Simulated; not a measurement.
# O6Ti2B2, PBEsol: a self-consistent calculation at fixed positions

Program: an electronic-structure code (development build), plane waves with its own PAW datasets. The cell matches entry 8103469 of the Crystallography Open Database, at 0.985 times its volume per atom.

## Input

Lengths are in Å, energies in eV and positions fractional. Keys for the starting density, mixing and convergence are left out.

```yaml
crystal:
  lattice:
    - [2.32439686, 1.3419943, 4.95805993]
    - [-2.32439686, 1.3419943, 4.95805993]
    - [0.0, -2.68397866, 4.95805993]
  atoms:
    - { symbol: O, position: [0.95163, 0.25, 0.54837] }
    - { symbol: O, position: [0.54837, 0.95163, 0.25] }
    - { symbol: O, position: [0.25, 0.54837, 0.95163] }
    - { symbol: O, position: [0.04837, 0.75, 0.45163] }
    - { symbol: O, position: [0.45163, 0.04837, 0.75] }
    - { symbol: O, position: [0.75, 0.45163, 0.04837] }
    - { symbol: Ti, position: [0.0, 0.0, 0.0] }
    - { symbol: Ti, position: [0.5, 0.5, 0.5] }
    - { symbol: B, position: [0.25, 0.25, 0.25] }
    - { symbol: B, position: [0.75, 0.75, 0.75] }
kpoints:
  mp_grid: { grid: [5, 5, 5], shift: [0.5, 0.5, 0.5] }
magnetization:
  spin_polarized: true
scf:
  occupations: { method: fermi_dirac }
hamiltonian:
  pseudopotentials: { kind: paw }
  xc: pbesol
basis:
  ecutwfc: 420
```

## Result

- Free energy: -8629.4696 eV per cell, -862.9470 eV per atom (its zero depends on the PAW datasets)
- Energy extrapolated to zero smearing: -8629.3744 eV per cell
- Valence electrons: 66
- k-points at the start of the run: 19
- Spin: collinear
- Total spin moment of the cell: about 2.0 μB

Electrons near each atom are the smooth valence density's integral over a sphere (radii in Å: O 0.95, Ti 1.40, B 1.15). The spheres may overlap, only waves up to 11 Å⁻¹ are summed, and the values aren't ionic charges. The spin moments are the program's own, from other spheres that don't overlap.

| Atom | Electrons | Spin moment, μB |
|---|---|---|
| O 1 | 5.89 | -0.01 |
| O 2 | 5.89 | -0.01 |
| O 3 | 5.89 | -0.01 |
| O 4 | 5.89 | -0.01 |
| O 5 | 5.89 | -0.01 |
| O 6 | 5.89 | -0.01 |
| Ti 7 | 11.39 | 0.72 |
| Ti 8 | 11.39 | 0.72 |
| B 9 | 5.19 | 0.01 |
| B 10 | 5.19 | 0.01 |

Long-wave Fourier components of the smooth valence density, as its integral over the cell times exp(-iG·r), in electrons:

| h k l | d, Å | Re | Im |
|---|---|---|---|
| 0 1 1 | 3.541 | 9.33 | 0.00 |
| 1 0 1 | 3.541 | 9.33 | 0.00 |
| 1 1 0 | 3.541 | 9.33 | 0.00 |
| 1 1 2 | 2.732 | 18.8 | 0.00 |
| 1 2 1 | 2.732 | 18.8 | 0.00 |
| 2 1 1 | 2.732 | 18.8 | 0.00 |
| 2 2 2 | 2.479 | -12.7 | 0.00 |
| 0 1 -1 | 2.324 | 2.51 | 0.00 |
| 1 0 -1 | 2.324 | 2.51 | 0.00 |
| 1 -1 0 | 2.324 | 2.51 | 0.00 |
| 0 1 2 | 2.105 | -16.2 | 0.00 |
| 1 0 2 | 2.105 | 16.2 | 0.00 |
| 0 2 1 | 2.105 | 16.2 | 0.00 |
| 2 0 1 | 2.105 | -16.2 | 0.00 |

This state isn't known to be the ground state.
